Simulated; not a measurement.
# Be16Se16, PBE: a self-consistent calculation at fixed positions

Program: an electronic-structure code (development build), plane waves with its own PAW datasets. The cell is disordered. It was generated, and needn't be a real material.

## Input

Lengths are in Å, energies in eV and positions fractional. Keys for the starting density, mixing and convergence are left out.

```yaml
crystal:
  lattice:
    - [7.821949, 0.836983, -0.131323]
    - [-1.181355, 8.01613, -0.016013]
    - [1.003539, -0.077889, 9.004571]
  atoms:
    - { symbol: Be, position: [0.250448, 0.190343, 0.539839] }
    - { symbol: Be, position: [0.788067, 0.24897, 0.221655] }
    - { symbol: Be, position: [0.976716, 0.69566, 0.119979] }
    - { symbol: Be, position: [0.802268, 0.95681, 0.970953] }
    - { symbol: Be, position: [0.882312, 0.162605, 0.458043] }
    - { symbol: Be, position: [0.016179, 0.213982, 0.7898] }
    - { symbol: Be, position: [0.279041, 0.944658, 0.171348] }
    - { symbol: Be, position: [0.261065, 0.488318, 0.600896] }
    - { symbol: Be, position: [0.235683, 0.767624, 0.955269] }
    - { symbol: Be, position: [0.893576, 0.967661, 0.666042] }
    - { symbol: Be, position: [0.959133, 0.484071, 0.312126] }
    - { symbol: Be, position: [0.093326, 0.055719, 0.000832] }
    - { symbol: Be, position: [0.118642, 0.193582, 0.249092] }
    - { symbol: Be, position: [0.895489, 0.969573, 0.222091] }
    - { symbol: Be, position: [0.009908, 0.637494, 0.541623] }
    - { symbol: Be, position: [0.577791, 0.014642, 0.519808] }
    - { symbol: Se, position: [0.218354, 0.449337, 0.891523] }
    - { symbol: Se, position: [0.535777, 0.772492, 0.065011] }
    - { symbol: Se, position: [0.561812, 0.474887, 0.195173] }
    - { symbol: Se, position: [0.260105, 0.830307, 0.6715] }
    - { symbol: Se, position: [0.586346, 0.195543, 0.007477] }
    - { symbol: Se, position: [0.702634, 0.226894, 0.711092] }
    - { symbol: Se, position: [0.465415, 0.165126, 0.303152] }
    - { symbol: Se, position: [0.400778, 0.732996, 0.36215] }
    - { symbol: Se, position: [0.102621, 0.925117, 0.426529] }
    - { symbol: Se, position: [0.86554, 0.424779, 0.983322] }
    - { symbol: Se, position: [0.581361, 0.884602, 0.777326] }
    - { symbol: Se, position: [0.752435, 0.759331, 0.417392] }
    - { symbol: Se, position: [0.636544, 0.43694, 0.487148] }
    - { symbol: Se, position: [0.952828, 0.711331, 0.8245] }
    - { symbol: Se, position: [0.345614, 0.138499, 0.803123] }
    - { symbol: Se, position: [0.603011, 0.542919, 0.811816] }
kpoints:
  mp_grid: { grid: [3, 3, 2], shift: [0.5, 0.5, 0.5] }
magnetization:
  spin_polarized: false
scf:
  occupations: { method: fermi_dirac, width: 0.0116 }
  lower_state_search: "off"
hamiltonian:
  pseudopotentials: { kind: paw }
  xc: pbe
basis:
  ecutwfc: 420
```

## Result

- Free energy: -88968.8175 eV per cell, -2780.2755 eV per atom (its zero depends on the PAW datasets)
- Energy extrapolated to zero smearing: -88968.8125 eV per cell
- Valence electrons: 288
- k-points at the start of the run: 9
- Spin: not polarised

Electrons near each atom are the smooth valence density's integral over a sphere (radii in Å: Be 1.31, Se 1.40). The spheres may overlap, only waves up to 11 Å⁻¹ are summed, and the values aren't ionic charges.

| Atom | Electrons |
|---|---|
| Be 1 | 1.39 |
| Be 2 | 1.54 |
| Be 3 | 1.36 |
| Be 4 | 1.49 |
| Be 5 | 1.45 |
| Be 6 | 1.43 |
| Be 7 | 1.51 |
| Be 8 | 1.25 |
| Be 9 | 1.48 |
| Be 10 | 1.46 |
| Be 11 | 1.33 |
| Be 12 | 1.49 |
| Be 13 | 1.39 |
| Be 14 | 1.56 |
| Be 15 | 1.41 |
| Be 16 | 1.38 |
| Se 17 | 14.82 |
| Se 18 | 14.87 |
| Se 19 | 14.82 |
| Se 20 | 14.89 |
| Se 21 | 14.92 |
| Se 22 | 14.91 |
| Se 23 | 14.91 |
| Se 24 | 14.78 |
| Se 25 | 14.97 |
| Se 26 | 14.84 |
| Se 27 | 14.92 |
| Se 28 | 14.83 |
| Se 29 | 14.78 |
| Se 30 | 14.90 |
| Se 31 | 14.85 |
| Se 32 | 14.76 |

Long-wave Fourier components of the smooth valence density, as its integral over the cell times exp(-iG·r), in electrons:

| h k l | d, Å | Re | Im |
|---|---|---|---|
| 0 0 1 | 9.019 | 12.4 | 29.9 |
| 0 1 0 | 8.094 | -9.36 | 17.5 |
| 1 0 0 | 7.828 | -65.1 | 25.1 |
| 1 0 1 | 6.200 | -4.65 | 21.8 |
| 0 1 -1 | 6.094 | -26.7 | -25.0 |
| 0 1 1 | 5.956 | -22.5 | -19.9 |
| 1 -1 0 | 5.735 | -9.19 | -44.6 |
| 1 0 -1 | 5.661 | -9.54 | -5.41 |
| 1 1 0 | 5.525 | 12.8 | -15.7 |
| 1 -1 1 | 5.034 | -14.5 | -4.26 |
| 1 1 1 | 4.817 | -42.3 | -8.20 |
| 1 -1 -1 | 4.667 | -18.8 | 39.7 |
| 1 1 -1 | 4.612 | -21.9 | 23.4 |
| 0 0 2 | 4.510 | -14.8 | 53.7 |

This state isn't known to be the ground state.
